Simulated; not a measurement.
# Rh2Al2, r2SCAN: a self-consistent calculation at fixed positions

Program: an electronic-structure code (development build), plane waves with its own PAW datasets. The cell is a crystal's, with a point defect. It was generated, and needn't be a real material.

## Input

Lengths are in Å, energies in eV and positions fractional. Keys for the starting density, mixing and convergence are left out.

```yaml
crystal:
  lattice:
    - [-0.040788, 3.019148, 2.996827]
    - [3.001261, -0.020764, 2.976803]
    - [3.011425, 3.00929, -0.030929]
  atoms:
    - { symbol: Rh, position: [0.518791, 0.50324, 0.498858] }
    - { symbol: Al, position: [0.202982, 0.265833, 0.261276] }
    - { symbol: Al, position: [0.716844, 0.752434, 0.722669] }
    - { symbol: Rh, position: [0.005016, 0.964879, 0.011708] }
kpoints:
  mp_grid: { grid: [5, 5, 5], shift: [0.0, 0.0, 0.0] }
magnetization:
  spin_polarized: false
scf:
  occupations: { method: fermi_dirac }
  lower_state_search: "off"
hamiltonian:
  pseudopotentials: { kind: paw }
  xc: r2scan
basis:
  ecutwfc: 500
```

## Result

- Free energy: -13915.4741 eV per cell, -3478.8685 eV per atom (its zero depends on the PAW datasets)
- Energy extrapolated to zero smearing: -13915.4469 eV per cell
- Valence electrons: 40
- k-points at the start of the run: 63
- Spin: not polarised

Electrons near each atom are the smooth valence density's integral over a sphere (radii in Å: Rh 1.40, Al 1.40). The spheres may overlap, only waves up to 11 Å⁻¹ are summed, and the values aren't ionic charges.

| Atom | Electrons |
|---|---|
| Rh 1 | 16.56 |
| Al 2 | 2.52 |
| Al 3 | 2.57 |
| Rh 4 | 16.53 |

Long-wave Fourier components of the smooth valence density, as its integral over the cell times exp(-iG·r), in electrons:

| h k l | d, Å | Re | Im |
|---|---|---|---|
| 1 0 0 | 3.512 | 0.16 | 1.08 |
| 0 0 1 | 3.497 | -0.26 | -0.99 |
| 0 1 0 | 3.481 | -0.38 | 2.91 |
| 1 1 1 | 3.449 | 0.23 | 3.03 |
| 0 1 1 | 3.026 | 20.5 | 1.47 |
| 1 0 1 | 3.025 | 20.5 | -2.77 |
| 1 1 0 | 3.002 | 20.2 | 0.29 |
| 1 -1 0 | 2.150 | 14.3 | -2.60 |
| 1 0 -1 | 2.150 | 14.5 | -0.64 |
| 0 1 -1 | 2.135 | 14.1 | 1.93 |
| 1 1 2 | 2.128 | 14.3 | -0.65 |
| 2 1 1 | 2.127 | 14.1 | -1.26 |
| 1 2 1 | 2.113 | 13.7 | 1.25 |
| 1 -1 -1 | 1.837 | -0.02 | -0.44 |

This state isn't known to be the ground state.
